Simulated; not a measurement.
# Se4Pr2, a composed functional: a self-consistent calculation at fixed positions

Program: an electronic-structure code (development build), plane waves with its own PAW datasets. The cell is a known structure type with other elements put in, at an estimated volume. It was generated, and needn't be a real material.

## Input

Lengths are in Å, energies in eV and positions fractional. Keys for the starting density, mixing and convergence are left out.

```yaml
crystal:
  lattice:
    - [6.729518, 0.0, 0.0]
    - [4.50261, -1.965962, -12.459463]
    - [4.50261, 1.965962, -12.459463]
  atoms:
    - { symbol: Se, position: [0.2522, 0.062, 0.062], spin: 0.0 }
    - { symbol: Se, position: [0.7522, 0.562, 0.562], spin: 0.0 }
    - { symbol: Se, position: [0.2478, 0.438, 0.438], spin: 0.0 }
    - { symbol: Se, position: [0.7478, 0.938, 0.938], spin: 0.0 }
    - { symbol: Pr, position: [0.0, 0.0, 0.0], spin: 2.0 }
    - { symbol: Pr, position: [0.5, 0.5, 0.5], spin: 2.0 }
kpoints:
  mp_grid: { grid: [3, 5, 5], shift: [0.5, 0.5, 0.5] }
magnetization:
  spin_polarized: true
scf:
  occupations: { method: fermi_dirac }
hamiltonian:
  pseudopotentials: { kind: paw }
  xc:
    exchange: { pbe: { weight: 1.0, kappa: 0.798, mu: 0.1501 } }
    correlation: lda
basis:
  ecutwfc: 420
```

## Result

- Free energy: -35744.6128 eV per cell, -5957.4355 eV per atom (its zero depends on the PAW datasets)
- Energy extrapolated to zero smearing: -35744.5091 eV per cell
- Valence electrons: 90
- k-points at the start of the run: 38 (the crystal's symmetry wasn't imposed)
- Spin: collinear
- Total spin moment of the cell: about 0.0 μB

Electrons near each atom are the smooth valence density's integral over a sphere (radii in Å: Se 1.40, Pr 1.40). The spheres may overlap, only waves up to 11 Å⁻¹ are summed, and the values aren't ionic charges. The spin moments are the program's own, from other spheres that don't overlap.

| Atom | Electrons | Spin moment, μB |
|---|---|---|
| Se 1 | 15.15 | -0.04 |
| Se 2 | 15.15 | 0.04 |
| Se 3 | 15.15 | 0.04 |
| Se 4 | 15.15 | -0.04 |
| Pr 5 | 10.64 | -1.37 |
| Pr 6 | 10.64 | 1.37 |

Long-wave Fourier components of the smooth valence density, as the integral over the cell of the density times exp(-iG·r), in electrons:

| h k l | d, Å | Re | Im |
|---|---|---|---|
| 0 1 1 | 12.460 | 68.8 | 0.00 |
| 0 2 2 | 6.230 | 21.4 | 0.00 |
| 0 3 3 | 4.153 | -19.5 | 0.00 |
| 1 0 1 | 3.391 | -5.45 | 0.00 |
| 1 1 0 | 3.391 | -5.45 | 0.00 |
| 2 1 1 | 3.351 | -19.4 | 0.00 |
| 2 2 2 | 3.312 | 13.3 | 0.00 |
| 1 1 2 | 3.311 | -30.2 | 0.00 |
| 1 2 1 | 3.311 | -30.2 | 0.00 |
| 1 0 -1 | 3.235 | 29.0 | 0.00 |
| 1 -1 0 | 3.235 | 29.0 | 0.00 |
| 2 0 0 | 3.164 | -33.2 | 0.00 |
| 0 4 4 | 3.115 | -32.8 | 0.00 |
| 2 3 3 | 3.070 | 43.1 | 0.00 |

This state isn't known to be the ground state. An open f shell has many self-consistent states, and a run often ends in a higher one.
